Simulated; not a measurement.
# LuS2Cs, r2SCAN: a self-consistent calculation at fixed positions

Program: an electronic-structure code (development build), plane waves with its own PAW datasets. The cell is a known structure type with other elements put in, at an estimated volume. It was generated, and needn't be a real material.

## Input

Lengths are in Å, energies in eV and positions fractional. Keys for the starting density, mixing and convergence are left out.

```yaml
crystal:
  lattice:
    - [2.015363, 3.490704, 0.0]
    - [-2.015363, 3.490704, 0.0]
    - [0.0, -2.327136, 7.688448]
  atoms:
    - { symbol: Lu, position: [0.5, 0.5, 0.5] }
    - { symbol: S, position: [0.2303, 0.2303, 0.6909] }
    - { symbol: S, position: [0.7697, 0.7697, 0.3091] }
    - { symbol: Cs, position: [0.0, 0.0, 0.0] }
kpoints:
  mp_grid: { grid: [5, 5, 3], shift: [0.0, 0.0, 0.0] }
magnetization:
  spin_polarized: false
scf:
  occupations: { method: gaussian, width: 0.0118 }
  lower_state_search: "off"
hamiltonian:
  pseudopotentials: { kind: paw }
  xc: r2scan
basis:
  ecutwfc: 500
```

## Result

- Free energy: -22249.4862 eV per cell, -5562.3715 eV per atom (its zero depends on the PAW datasets)
- Energy extrapolated to zero smearing: -22249.4862 eV per cell
- Valence electrons: 46
- k-points at the start of the run: 24
- Spin: not polarised

Electrons near each atom are the smooth valence density's integral over a sphere (radii in Å: Lu 1.40, S 1.32, Cs 1.40). The spheres may overlap, only waves up to 11 Å⁻¹ are summed, and the values aren't ionic charges.

| Atom | Electrons |
|---|---|
| Lu 1 | 22.74 |
| S 2 | 5.42 |
| S 3 | 5.42 |
| Cs 4 | 6.74 |

Long-wave Fourier components of the smooth valence density, as its integral over the cell times exp(-iG·r), in electrons:

| h k l | d, Å | Re | Im |
|---|---|---|---|
| 0 0 1 | 7.688 | -19.7 | 0.00 |
| 0 0 2 | 3.844 | 18.2 | 0.00 |
| 0 1 0 | 3.451 | -13.7 | 0.00 |
| 1 0 0 | 3.451 | -13.7 | 0.00 |
| 1 1 -1 | 3.451 | -13.7 | 0.00 |
| 0 1 -1 | 3.341 | 15.6 | 0.00 |
| 1 0 -1 | 3.341 | 15.6 | 0.00 |
| 1 1 0 | 3.341 | 15.6 | 0.00 |
| 0 1 1 | 2.986 | 24.8 | 0.00 |
| 1 0 1 | 2.986 | 24.8 | 0.00 |
| 1 1 -2 | 2.986 | 24.8 | 0.00 |
| 0 1 -2 | 2.784 | -11.2 | 0.00 |
| 1 0 -2 | 2.784 | -11.2 | 0.00 |
| 1 1 1 | 2.784 | -11.2 | 0.00 |

This state isn't known to be the ground state.
